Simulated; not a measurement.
# WB2, a composed functional: a self-consistent calculation at fixed positions

Program: an electronic-structure code (development build), plane waves with its own PAW datasets. The cell is a known structure type with other elements put in, at an estimated volume. It was generated, and needn't be a real material.

## Input

Lengths are in Å, energies in eV and positions fractional. Keys for the starting density, mixing and convergence are left out.

```yaml
crystal:
  lattice:
    - [3.09768, 0.0, 0.0]
    - [-1.54884, 2.682672, 0.0]
    - [0.0, 0.0, 3.161665]
  atoms:
    - { symbol: W, position: [0.0, 0.0, 0.0] }
    - { symbol: B, position: [0.3333, 0.6667, 0.5] }
    - { symbol: B, position: [0.6666, 0.3333, 0.5] }
kpoints:
  mp_grid: { grid: [4, 4, 4], shift: [0, 0, 0] }
magnetization:
  spin_polarized: false
scf:
  occupations: { method: fermi_dirac, width: 0.0299 }
hamiltonian:
  pseudopotentials: { kind: paw }
  xc:
    exchange: pbe
    correlation: pbe
    exx: { coeff: 0.142, omega: 0.118 }
basis:
  ecutwfc: 420
```

## Result

The hybrid ran on the mesh above. Its free energy and density were then corrected to a 7×7×6 mesh, by adding the change that a PBE run showed between the two meshes.

- Free energy: -10697.4587 eV per cell, -3565.8196 eV per atom (its zero depends on the PAW datasets)
- Valence electrons: 20
- k-points at the start of the run: 21
- Spin: not polarised

Electrons near each atom are the smooth valence density's integral over a sphere (radii in Å: W 1.40, B 1.15). The spheres may overlap, only waves up to 11 Å⁻¹ are summed, and the values aren't ionic charges.

| Atom | Electrons |
|---|---|
| W 1 | 12.85 |
| B 2 | 3.51 |
| B 3 | 3.51 |

Long-wave Fourier components of the smooth valence density, as its integral over the cell times exp(-iG·r), in electrons:

| h k l | d, Å | Re | Im |
|---|---|---|---|
| 0 0 1 | 3.162 | 4.78 | 0.00 |
| 0 1 0 | 2.683 | 5.20 | 0.00 |
| 1 0 0 | 2.683 | 5.20 | 0.00 |
| 1 -1 0 | 2.683 | 5.20 | 0.00 |
| 0 1 1 | 2.046 | 4.63 | 0.00 |
| 0 1 -1 | 2.046 | 4.63 | 0.00 |
| 1 0 1 | 2.046 | 4.63 | 0.00 |
| 1 0 -1 | 2.046 | 4.63 | 0.00 |
| 1 -1 1 | 2.046 | 4.63 | 0.00 |
| 1 -1 -1 | 2.046 | 4.63 | 0.00 |
| 0 0 2 | 1.581 | 2.39 | 0.00 |
| 1 1 0 | 1.549 | 2.15 | 0.00 |
| 1 -2 0 | 1.549 | 2.15 | 0.00 |
| 2 -1 0 | 1.549 | 2.15 | 0.00 |

This state isn't known to be the ground state.
